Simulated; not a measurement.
# Cs3F3, r2SCAN: a self-consistent calculation at fixed positions

Program: an electronic-structure code (development build), plane waves with its own PAW datasets. The cell is a slab in vacuum. It was generated, and needn't be a real material.

## Input

Lengths are in Å, energies in eV and positions fractional. Keys for the starting density, mixing and convergence are left out.

```yaml
crystal:
  lattice:
    - [4.157443, 0.0, 0.0]
    - [0.103939, -4.209729, 0.0]
    - [0.0, 0.0, 23.23626893]
  atoms:
    - { symbol: Cs, position: [0.773794, 0.254816, 0.36580744] }
    - { symbol: Cs, position: [0.237149, 0.793025, 0.50358054] }
    - { symbol: Cs, position: [0.742166, 0.315217, 0.62097954] }
    - { symbol: F, position: [0.234309, 0.756938, 0.36621822] }
    - { symbol: F, position: [0.773137, 0.312145, 0.50103535] }
    - { symbol: F, position: [0.290558, 0.828984, 0.63419256] }
kpoints:
  mp_grid: { grid: [4, 4, 1], shift: [0.5, 0.0, 0.0] }
magnetization:
  spin_polarized: false
scf:
  occupations: { method: fermi_dirac, width: 0.0271 }
  lower_state_search: "off"
hamiltonian:
  pseudopotentials: { kind: paw }
  xc: r2scan
efield:
  axis: 3
  dipole_correction: true
  amplitude: 0.028
basis:
  ecutwfc: 500
```

## Result

- Free energy: -19494.9345 eV per cell, -3249.1557 eV per atom (its zero depends on the PAW datasets)
- Energy extrapolated to zero smearing: -19494.9345 eV per cell
- Valence electrons: 48
- k-points at the start of the run: 8
- Spin: not polarised

Electrons near each atom are the smooth valence density's integral over a sphere (radii in Å: Cs 1.40, F 0.96). The spheres may overlap, only waves up to 11 Å⁻¹ are summed, and the values aren't ionic charges.

| Atom | Electrons |
|---|---|
| Cs 1 | 6.69 |
| Cs 2 | 6.70 |
| Cs 3 | 6.71 |
| F 4 | 6.70 |
| F 5 | 6.71 |
| F 6 | 6.70 |

Long-wave Fourier components of the smooth valence density, as its integral over the cell times exp(-iG·r), in electrons:

| h k l | d, Å | Re | Im |
|---|---|---|---|
| 0 0 1 | 23.236 | -37.4 | -0.24 |
| 0 0 2 | 11.618 | 13.1 | -0.49 |
| 0 0 3 | 7.745 | 8.00 | 1.93 |
| 0 0 4 | 5.809 | -12.9 | -2.83 |
| 0 0 5 | 4.647 | 1.28 | 2.28 |
| 0 1 0 | 4.210 | 0.12 | 1.51 |
| 1 0 0 | 4.156 | 0.81 | -1.48 |
| 0 1 1 | 4.142 | 0.36 | 0.53 |
| 0 1 -1 | 4.142 | 0.48 | -1.22 |
| 1 0 1 | 4.091 | -0.77 | -2.13 |
| 1 0 -1 | 4.091 | -1.15 | 2.55 |
| 0 1 2 | 3.958 | -1.92 | -3.50 |
| 0 1 -2 | 3.958 | -1.36 | -1.40 |
| 1 0 2 | 3.913 | 1.42 | 5.87 |

This state isn't known to be the ground state.
